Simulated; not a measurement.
# BrH, PBE: a self-consistent calculation at fixed positions

Program: an electronic-structure code (development build), plane waves with its own PAW datasets. The system is an isolated atom, molecule or cluster in a periodic box.

## Input

Lengths are in Å, energies in eV and positions fractional. Keys for the starting density, mixing and convergence are left out.

```yaml
crystal:
  lattice:
    - [5.953751, 0.0, 0.0]
    - [0.0, 9.397964, 0.0]
    - [0.0, 0.0, 8.452885]
  atoms:
    - { symbol: Br, position: [0.288316, 0.51251, 0.968511] }
    - { symbol: H, position: [0.237158, 0.688979, 0.914347] }
kpoints:
  mp_grid: { grid: [1, 1, 1], shift: [0.0, 0.0, 0.0] }
magnetization:
  spin_polarized: false
scf:
  occupations: { method: fermi_dirac }
  lower_state_search: "off"
hamiltonian:
  pseudopotentials: { kind: paw }
  xc: pbe
basis:
  ecutwfc: 420
```

## Result

- Free energy: -2798.6226 eV per cell, -1399.3113 eV per atom (its zero depends on the PAW datasets)
- Energy extrapolated to zero smearing: -2798.6226 eV per cell
- Valence electrons: 8
- k-points at the start of the run: 1
- Spin: not polarised

Electrons near each atom are the smooth valence density's integral over a sphere (radii in Å: Br 1.40, H 0.66). The spheres may overlap, only waves up to 11 Å⁻¹ are summed, and the values aren't ionic charges.

| Atom | Electrons |
|---|---|
| Br 1 | 5.94 |
| H 2 | 0.49 |

Long-wave Fourier components of the smooth valence density, as its integral over the cell times exp(-iG·r), in electrons:

| h k l | d, Å | Re | Im |
|---|---|---|---|
| 0 1 0 | 9.398 | -6.84 | 1.32 |
| 0 0 1 | 8.453 | 6.87 | 1.66 |
| 0 1 1 | 6.285 | -6.31 | -0.20 |
| 0 1 -1 | 6.285 | -5.49 | 2.42 |
| 1 0 0 | 5.954 | -1.26 | -6.17 |
| 1 1 0 | 5.029 | 2.25 | 5.14 |
| 1 -1 0 | 5.029 | 0.10 | 5.33 |
| 1 0 1 | 4.867 | 0.21 | -5.52 |
| 1 0 -1 | 4.867 | -2.40 | -5.09 |
| 0 2 0 | 4.699 | 4.45 | -1.40 |
| 1 1 1 | 4.322 | 0.91 | 5.00 |
| 1 1 -1 | 4.322 | 2.94 | 3.88 |
| 1 -1 1 | 4.322 | -0.90 | 4.47 |
| 1 -1 -1 | 4.322 | 1.12 | 4.75 |

This state isn't known to be the ground state.
